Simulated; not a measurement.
# Cu2O4Cr2, r2SCAN: a self-consistent calculation at fixed positions

Program: an electronic-structure code (development build), plane waves with its own PAW datasets. The cell is strained, with displaced atoms. It was generated, and needn't be a real material.

## Input

Lengths are in Å, energies in eV and positions fractional. Keys for the starting density, mixing and convergence are left out.

```yaml
crystal:
  lattice:
    - [2.820755, -0.091921, -0.066885]
    - [-1.489983, 2.56217, -0.101186]
    - [-0.256384, -0.595896, 12.040935]
  atoms:
    - { symbol: Cu, position: [0.320483, 0.659784, 0.248657], spin: 1.0 }
    - { symbol: Cu, position: [0.659603, 0.325745, 0.751368], spin: -1.0 }
    - { symbol: O, position: [0.299692, 0.612091, 0.083629] }
    - { symbol: O, position: [0.639175, 0.332074, 0.595582] }
    - { symbol: O, position: [0.345151, 0.741291, 0.40809] }
    - { symbol: O, position: [0.707795, 0.441145, 0.904695] }
    - { symbol: Cr, position: [0.966748, 0.974892, 0.016939], spin: 3.0 }
    - { symbol: Cr, position: [0.011254, 0.073355, 0.509364], spin: -3.0 }
kpoints:
  mp_grid: { grid: [7, 7, 2], shift: [0.0, 0.5, 0.5] }
magnetization:
  spin_polarized: true
scf:
  occupations: { method: gaussian, width: 0.143 }
hamiltonian:
  pseudopotentials: { kind: paw }
  xc: r2scan
basis:
  ecutwfc: 500
```

## Result

- Free energy: -22302.5846 eV per cell, -2787.8231 eV per atom (its zero depends on the PAW datasets)
- Energy extrapolated to zero smearing: -22302.5846 eV per cell
- Valence electrons: 90
- k-points at the start of the run: 49
- Spin: collinear
- Total spin moment of the cell: about 0.0 μB

Electrons near each atom are the smooth valence density's integral over a sphere (radii in Å: Cu 1.40, O 0.95, Cr 1.40). The spheres may overlap, only waves up to 11 Å⁻¹ are summed, and the values aren't ionic charges. The spin moments are the program's own, from other spheres that don't overlap.

| Atom | Electrons | Spin moment, μB |
|---|---|---|
| Cu 1 | 18.60 | 0.02 |
| Cu 2 | 18.87 | 0.01 |
| O 3 | 5.95 | 0.01 |
| O 4 | 5.88 | -0.03 |
| O 5 | 5.74 | -0.01 |
| O 6 | 5.76 | 0.07 |
| Cr 7 | 14.92 | 2.08 |
| Cr 8 | 14.42 | -2.19 |

Long-wave Fourier components of the smooth valence density, as the integral over the cell of the density times exp(-iG·r), in electrons:

| h k l | d, Å | Re | Im |
|---|---|---|---|
| 0 0 1 | 11.980 | 0.43 | -0.14 |
| 0 0 2 | 5.990 | -1.72 | -3.66 |
| 0 0 3 | 3.994 | -0.39 | -1.66 |
| 0 0 4 | 2.995 | 34.7 | -6.48 |
| 1 -1 0 | 2.527 | -4.33 | 1.76 |
| 0 1 -1 | 2.502 | -32.6 | 6.46 |
| 0 1 0 | 2.502 | -6.56 | -1.31 |
| 1 -1 1 | 2.477 | 32.2 | -0.30 |
| 1 -1 -1 | 2.468 | -27.1 | -3.07 |
| 0 1 -2 | 2.400 | 27.0 | 1.06 |
| 0 1 1 | 2.399 | 25.5 | 4.48 |
| 0 0 5 | 2.396 | 0.70 | -3.46 |
| 1 0 0 | 2.385 | -3.52 | 0.11 |
| 1 0 -1 | 2.381 | 31.0 | 4.20 |

This state isn't known to be the ground state.
